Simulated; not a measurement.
# Na8Br8, PBE: a self-consistent calculation at fixed positions

Program: an electronic-structure code (development build), plane waves with its own PAW datasets. The cell is a slab in vacuum. It was generated, and needn't be a real material.

## Input

Lengths are in Å, energies in eV and positions fractional. Keys for the starting density, mixing and convergence are left out.

```yaml
crystal:
  lattice:
    - [4.218664, 0.0, 0.0]
    - [0.041849, -5.977461, 0.0]
    - [0.0, 0.0, 33.01842033]
  atoms:
    - { symbol: Na, position: [0.262151, 0.247302, 0.2768194] }
    - { symbol: Na, position: [0.744346, 0.771852, 0.34130706] }
    - { symbol: Na, position: [0.239031, 0.259094, 0.40671268] }
    - { symbol: Na, position: [0.741574, 0.774212, 0.47145993] }
    - { symbol: Na, position: [0.234576, 0.262485, 0.5314341] }
    - { symbol: Na, position: [0.737172, 0.777658, 0.5954017] }
    - { symbol: Na, position: [0.260594, 0.284306, 0.65903157] }
    - { symbol: Na, position: [0.744317, 0.776147, 0.71906143] }
    - { symbol: Br, position: [0.249048, 0.760366, 0.28076342] }
    - { symbol: Br, position: [0.76469, 0.254605, 0.34198071] }
    - { symbol: Br, position: [0.257656, 0.766874, 0.40285399] }
    - { symbol: Br, position: [0.745296, 0.261602, 0.46955752] }
    - { symbol: Br, position: [0.235508, 0.756982, 0.53117901] }
    - { symbol: Br, position: [0.728687, 0.280142, 0.59260827] }
    - { symbol: Br, position: [0.265981, 0.784834, 0.65800402] }
    - { symbol: Br, position: [0.738439, 0.293106, 0.72318061] }
kpoints:
  mp_grid: { grid: [4, 3, 1], shift: [0.5, 0.5, 0.0] }
magnetization:
  spin_polarized: false
scf:
  occupations: { method: fermi_dirac }
hamiltonian:
  pseudopotentials: { kind: paw }
  xc: pbe
basis:
  ecutwfc: 420
efield:
  axis: 3
  dipole_correction: true
```

## Result

- Free energy: -34181.0714 eV per cell, -2136.3170 eV per atom (its zero depends on the PAW datasets)
- Energy extrapolated to zero smearing: -34181.0714 eV per cell
- Valence electrons: 128
- k-points at the start of the run: 6
- Spin: not polarised

Electrons near each atom are the smooth valence density's integral over a sphere (radii in Å: Na 1.40, Br 1.40). The spheres may overlap, only waves up to 11 Å⁻¹ are summed, and the values aren't ionic charges.

| Atom | Electrons |
|---|---|
| Na 1 | 8.16 |
| Na 2 | 8.26 |
| Na 3 | 8.22 |
| Na 4 | 8.23 |
| Na 5 | 8.25 |
| Na 6 | 8.23 |
| Na 7 | 8.22 |
| Na 8 | 8.19 |
| Br 9 | 6.10 |
| Br 10 | 6.12 |
| Br 11 | 6.12 |
| Br 12 | 6.13 |
| Br 13 | 6.13 |
| Br 14 | 6.13 |
| Br 15 | 6.13 |
| Br 16 | 6.09 |

Long-wave Fourier components of the smooth valence density, as its integral over the cell times exp(-iG·r), in electrons:

| h k l | d, Å | Re | Im |
|---|---|---|---|
| 0 0 1 | 33.018 | -80.7 | 0.11 |
| 0 0 2 | 16.509 | -1.32 | -0.34 |
| 0 0 3 | 11.006 | 26.8 | 0.55 |
| 0 0 4 | 8.255 | 2.40 | -0.56 |
| 0 0 5 | 6.604 | -18.3 | 0.63 |
| 0 1 0 | 5.978 | 1.58 | -0.01 |
| 0 1 1 | 5.882 | -3.22 | -2.24 |
| 0 1 -1 | 5.882 | 0.96 | 1.97 |
| 0 1 2 | 5.620 | 0.45 | 1.43 |
| 0 1 -2 | 5.620 | -0.18 | -2.01 |
| 0 0 6 | 5.503 | -0.03 | -0.99 |
| 0 1 3 | 5.253 | 2.52 | 1.52 |
| 0 1 -3 | 5.253 | -1.55 | 1.38 |
| 0 1 4 | 4.841 | 0.55 | -1.97 |

This state isn't known to be the ground state.
